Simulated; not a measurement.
# Ca2Sb2Cu2, HSE06: a self-consistent calculation at fixed positions

Program: an electronic-structure code (development build), plane waves with its own PAW datasets. The cell is strained, with displaced atoms. It was generated, and needn't be a real material.

## Input

Lengths are in Å, energies in eV and positions fractional. Keys for the starting density, mixing and convergence are left out.

```yaml
crystal:
  lattice:
    - [4.523377, 0.002314, 0.011659]
    - [-2.259685, 3.914937, -0.001057]
    - [0.021337, 0.010086, 8.209485]
  atoms:
    - { symbol: Ca, position: [0.011504, 0.005132, 0.004635] }
    - { symbol: Ca, position: [0.00558, 0.983735, 0.519016] }
    - { symbol: Sb, position: [0.282775, 0.598233, 0.753966] }
    - { symbol: Sb, position: [0.644895, 0.320551, 0.279114] }
    - { symbol: Cu, position: [0.373033, 0.676743, 0.245051], spin: 1.0 }
    - { symbol: Cu, position: [0.73869, 0.353228, 0.753184], spin: 1.0 }
kpoints:
  mp_grid: { grid: [3, 3, 1], shift: [0, 0, 0] }
magnetization:
  spin_polarized: true
scf:
  occupations: { method: methfessel_paxton, width: 0.0708 }
hamiltonian:
  pseudopotentials: { kind: paw }
  xc: hse06
basis:
  ecutwfc: 420
```

## Result

The hybrid ran on the mesh above. Its free energy and density were then corrected to a 5×5×3 mesh, by adding the change that a PBE run showed between the two meshes.

- Free energy: -29864.6428 eV per cell, -4977.4405 eV per atom (its zero depends on the PAW datasets)
- Valence electrons: 88
- k-points at the start of the run: 5
- Spin: collinear, with every site's spin moment under 0.01 μB

Electrons near each atom are the smooth valence density's integral over a sphere (radii in Å: Ca 1.40, Sb 1.40, Cu 1.40). The spheres may overlap, only waves up to 11 Å⁻¹ are summed, and the values aren't ionic charges.

| Atom | Electrons |
|---|---|
| Ca 1 | 8.33 |
| Ca 2 | 8.36 |
| Sb 3 | 13.48 |
| Sb 4 | 13.30 |
| Cu 5 | 18.52 |
| Cu 6 | 18.76 |

Long-wave Fourier components of the smooth valence density, as the integral over the cell of the density times exp(-iG·r), in electrons:

| h k l | d, Å | Re | Im |
|---|---|---|---|
| 0 0 1 | 8.209 | -1.20 | 1.00 |
| 0 0 2 | 4.105 | -40.5 | 2.11 |
| 1 0 0 | 3.919 | -7.83 | 1.70 |
| 0 1 0 | 3.916 | -17.0 | -1.46 |
| 1 -1 0 | 3.915 | -13.3 | 3.69 |
| 1 0 1 | 3.544 | -8.14 | 12.5 |
| 1 -1 1 | 3.538 | 7.30 | -2.84 |
| 0 1 1 | 3.538 | 11.7 | -4.78 |
| 0 1 -1 | 3.531 | -11.3 | 7.08 |
| 1 -1 -1 | 3.530 | -6.46 | 8.34 |
| 1 0 -1 | 3.529 | 9.64 | -16.4 |
| 1 0 2 | 2.842 | 24.7 | -5.46 |
| 1 -1 2 | 2.838 | 36.1 | -8.92 |
| 0 1 2 | 2.837 | 39.4 | -1.98 |

This state isn't known to be the ground state.
